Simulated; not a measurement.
# V2Zr2Se2, r2SCAN0: a self-consistent calculation at fixed positions

Program: an electronic-structure code (development build), plane waves with its own PAW datasets. The cell is a known structure type with other elements put in, then strained and with its atoms displaced. It was generated, and needn't be a real material.

## Input

Lengths are in Å, energies in eV and positions fractional. Keys for the starting density, mixing and convergence are left out.

```yaml
crystal:
  lattice:
    - [3.943515, 0.005992, -0.056604]
    - [0.005992, 3.886717, 0.042595]
    - [-0.110481, 0.083137, 7.550598]
  atoms:
    - { symbol: V, position: [0.988432, 0.017116, 0.997034] }
    - { symbol: V, position: [0.521757, 0.491884, 0.000539] }
    - { symbol: Zr, position: [0.50927, 0.02241, 0.62842] }
    - { symbol: Zr, position: [0.997492, 0.505174, 0.359776] }
    - { symbol: Se, position: [0.497659, 0.990282, 0.263264] }
    - { symbol: Se, position: [0.016057, 0.505236, 0.757483] }
kpoints:
  mp_grid: { grid: [3, 3, 2], shift: [0, 0, 0] }
magnetization:
  spin_polarized: false
scf:
  occupations: { method: methfessel_paxton, width: 0.0165 }
hamiltonian:
  pseudopotentials: { kind: paw }
  xc: r2scan0
basis:
  ecutwfc: 500
```

## Result

The hybrid ran on the mesh above. Its free energy and density were then corrected to a 5×5×3 mesh, by adding the change that an r2SCAN run showed between the two meshes.

- Free energy: -25176.3486 eV per cell, -4196.0581 eV per atom (its zero depends on the PAW datasets)
- Valence electrons: 82
- k-points at the start of the run: 10
- Spin: not polarised

Electrons near each atom are the smooth valence density's integral over a sphere (radii in Å: V 1.40, Zr 1.40, Se 1.40). The spheres may overlap, only waves up to 11 Å⁻¹ are summed, and the values aren't ionic charges.

| Atom | Electrons |
|---|---|
| V 1 | 12.06 |
| V 2 | 12.04 |
| Zr 3 | 9.85 |
| Zr 4 | 9.86 |
| Se 5 | 15.24 |
| Se 6 | 15.22 |

Long-wave Fourier components of the smooth valence density, as its integral over the cell times exp(-iG·r), in electrons:

| h k l | d, Å | Re | Im |
|---|---|---|---|
| 0 0 1 | 7.547 | 9.47 | -0.31 |
| 1 0 0 | 3.942 | 0.02 | 1.22 |
| 0 1 0 | 3.886 | -0.14 | -1.24 |
| 0 0 2 | 3.773 | -6.69 | 3.36 |
| 1 0 -1 | 3.537 | 1.21 | -11.9 |
| 0 1 1 | 3.486 | -0.69 | -14.1 |
| 1 0 1 | 3.453 | 2.78 | 15.0 |
| 0 1 -1 | 3.424 | -3.10 | 12.1 |
| 1 1 0 | 2.772 | -15.5 | 0.80 |
| 1 0 -2 | 2.766 | -1.11 | -7.08 |
| 1 -1 0 | 2.763 | -15.8 | 0.42 |
| 0 1 2 | 2.737 | -0.15 | -11.2 |
| 1 0 2 | 2.687 | -0.46 | 12.2 |
| 0 1 -2 | 2.678 | 1.80 | 6.48 |

This state isn't known to be the ground state.
